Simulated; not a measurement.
# Li2CaF8Hf, a composed functional: a self-consistent calculation at fixed positions

Program: an electronic-structure code (development build), plane waves with its own PAW datasets. The cell is strained, with displaced atoms. It was generated, and needn't be a real material.

## Input

Lengths are in Å, energies in eV and positions fractional. Keys for the starting density, mixing and convergence are left out.

```yaml
crystal:
  lattice:
    - [0.078214, 5.141321, 0.03265]
    - [5.185578, 0.078214, 0.039595]
    - [2.591091, 2.576119, -5.261545]
  atoms:
    - { symbol: Li, position: [0.488961, 0.498116, 0.991638] }
    - { symbol: Ca, position: [0.013923, 0.991764, 0.000482] }
    - { symbol: F, position: [0.557731, 0.706853, 0.168937] }
    - { symbol: F, position: [0.278206, 0.726119, 0.823082] }
    - { symbol: F, position: [0.266688, 0.120928, 0.188149] }
    - { symbol: F, position: [0.88507, 0.453118, 0.815104] }
    - { symbol: F, position: [0.031829, 0.617924, 0.323077] }
    - { symbol: F, position: [0.391686, 0.376793, 0.648347] }
    - { symbol: F, position: [0.63234, 0.044325, 0.358625] }
    - { symbol: F, position: [0.966748, 0.014967, 0.621325] }
    - { symbol: Hf, position: [0.243974, 0.752, 0.49874] }
    - { symbol: Li, position: [0.762459, 0.255045, 0.514824] }
kpoints:
  mp_grid: { grid: [4, 4, 4], shift: [0.0, 0.5, 0.5] }
magnetization:
  spin_polarized: false
scf:
  occupations: { method: fermi_dirac }
  lower_state_search: "off"
hamiltonian:
  pseudopotentials: { kind: paw }
  xc: { exchange: { b88: 0.72, slater: 0.28 }, correlation: pbesol }
basis:
  ecutwfc: 420
```

## Result

- Free energy: -24335.9539 eV per cell, -2027.9962 eV per atom (its zero depends on the PAW datasets)
- Energy extrapolated to zero smearing: -24335.9539 eV per cell
- Valence electrons: 98
- k-points at the start of the run: 32
- Spin: not polarised

Electrons near each atom are the smooth valence density's integral over a sphere (radii in Å: Li 1.40, Ca 1.40, F 0.96, Hf 1.40). The spheres may overlap, only waves up to 11 Å⁻¹ are summed, and the values aren't ionic charges.

| Atom | Electrons |
|---|---|
| Li 1 | 3.50 |
| Ca 2 | 8.54 |
| F 3 | 6.73 |
| F 4 | 6.77 |
| F 5 | 6.75 |
| F 6 | 6.74 |
| F 7 | 6.74 |
| F 8 | 6.75 |
| F 9 | 6.71 |
| F 10 | 6.76 |
| Hf 11 | 24.16 |
| Li 12 | 3.90 |

Long-wave Fourier components of the smooth valence density, as its integral over the cell times exp(-iG·r), in electrons:

| h k l | d, Å | Re | Im |
|---|---|---|---|
| 0 0 1 | 5.297 | -18.7 | -0.99 |
| 0 1 0 | 4.684 | 4.42 | 23.1 |
| 1 0 0 | 4.646 | 6.34 | -25.1 |
| 0 1 1 | 4.628 | 3.52 | -22.1 |
| 1 0 1 | 4.602 | 3.10 | 21.9 |
| 1 1 1 | 3.706 | -15.6 | 0.80 |
| 1 -1 0 | 3.596 | -15.1 | -0.83 |
| 1 1 0 | 3.065 | 25.2 | 1.78 |
| 1 1 2 | 3.009 | 24.8 | -1.68 |
| 1 -1 1 | 2.978 | 22.2 | -0.26 |
| 1 -1 -1 | 2.973 | 23.6 | -1.66 |
| 0 1 -1 | 2.939 | -4.82 | -2.15 |
| 1 0 -1 | 2.927 | -1.99 | 5.50 |
| 0 1 2 | 2.898 | 1.09 | 6.29 |

This state isn't known to be the ground state.
